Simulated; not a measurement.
# PLu, PBE with spin-orbit coupling: a self-consistent calculation at fixed positions

Program: an electronic-structure code (development build), plane waves with its own PAW datasets. The cell is a known structure type with other elements put in, at an estimated volume. It was generated, and needn't be a real material.

## Input

Lengths are in Å, energies in eV and positions fractional. Keys for the starting density, mixing and convergence are left out.

```yaml
crystal:
  lattice:
    - [0.0, 2.7847, 2.7847]
    - [2.7847, 0.0, 2.7847]
    - [2.7847, 2.7847, 0.0]
  atoms:
    - { symbol: P, position: [0.5, 0.5, 0.5] }
    - { symbol: Lu, position: [0.0, 0.0, 0.0] }
kpoints:
  mp_grid: { grid: [6, 6, 6], shift: [0.0, 0.0, 0.0] }
magnetization:
  noncollinear: true
  spin_orbit: true
scf:
  occupations: { method: fermi_dirac }
hamiltonian:
  pseudopotentials: { kind: paw_fr }
  xc: pbe
basis:
  ecutwfc: 420
```

## Result

- Free energy: -15508.3951 eV per cell, -7754.1975 eV per atom (its zero depends on the PAW datasets)
- Energy extrapolated to zero smearing: -15508.3903 eV per cell
- Valence electrons: 30
- k-points at the start of the run: 16
- Spin: spinor wavefunctions, with every site's spin moment under 0.01 μB

Electrons near each atom are the smooth valence density's integral over a sphere (radii in Å: P 1.39, Lu 1.40). The spheres may overlap, only waves up to 11 Å⁻¹ are summed, and the values aren't ionic charges.

| Atom | Electrons |
|---|---|
| P 1 | 4.66 |
| Lu 2 | 22.85 |

Long-wave Fourier components of the smooth valence density, as its integral over the cell times exp(-iG·r), in electrons:

| h k l | d, Å | Re | Im |
|---|---|---|---|
| 0 1 0 | 3.216 | 15.7 | 0.00 |
| 1 0 0 | 3.216 | 15.7 | 0.00 |
| 0 0 1 | 3.216 | 15.7 | 0.00 |
| 1 1 1 | 3.216 | 15.7 | 0.00 |
| 0 1 1 | 2.785 | 17.9 | 0.00 |
| 1 0 1 | 2.785 | 17.9 | 0.00 |
| 1 1 0 | 2.785 | 17.9 | 0.00 |
| 0 1 -1 | 1.969 | 12.6 | 0.00 |
| 1 0 -1 | 1.969 | 12.6 | 0.00 |
| 1 1 2 | 1.969 | 12.6 | 0.00 |
| 1 2 1 | 1.969 | 12.6 | 0.00 |
| 1 -1 0 | 1.969 | 12.6 | 0.00 |
| 2 1 1 | 1.969 | 12.6 | 0.00 |
| 0 2 1 | 1.679 | 10.3 | 0.00 |

This state isn't known to be the ground state.
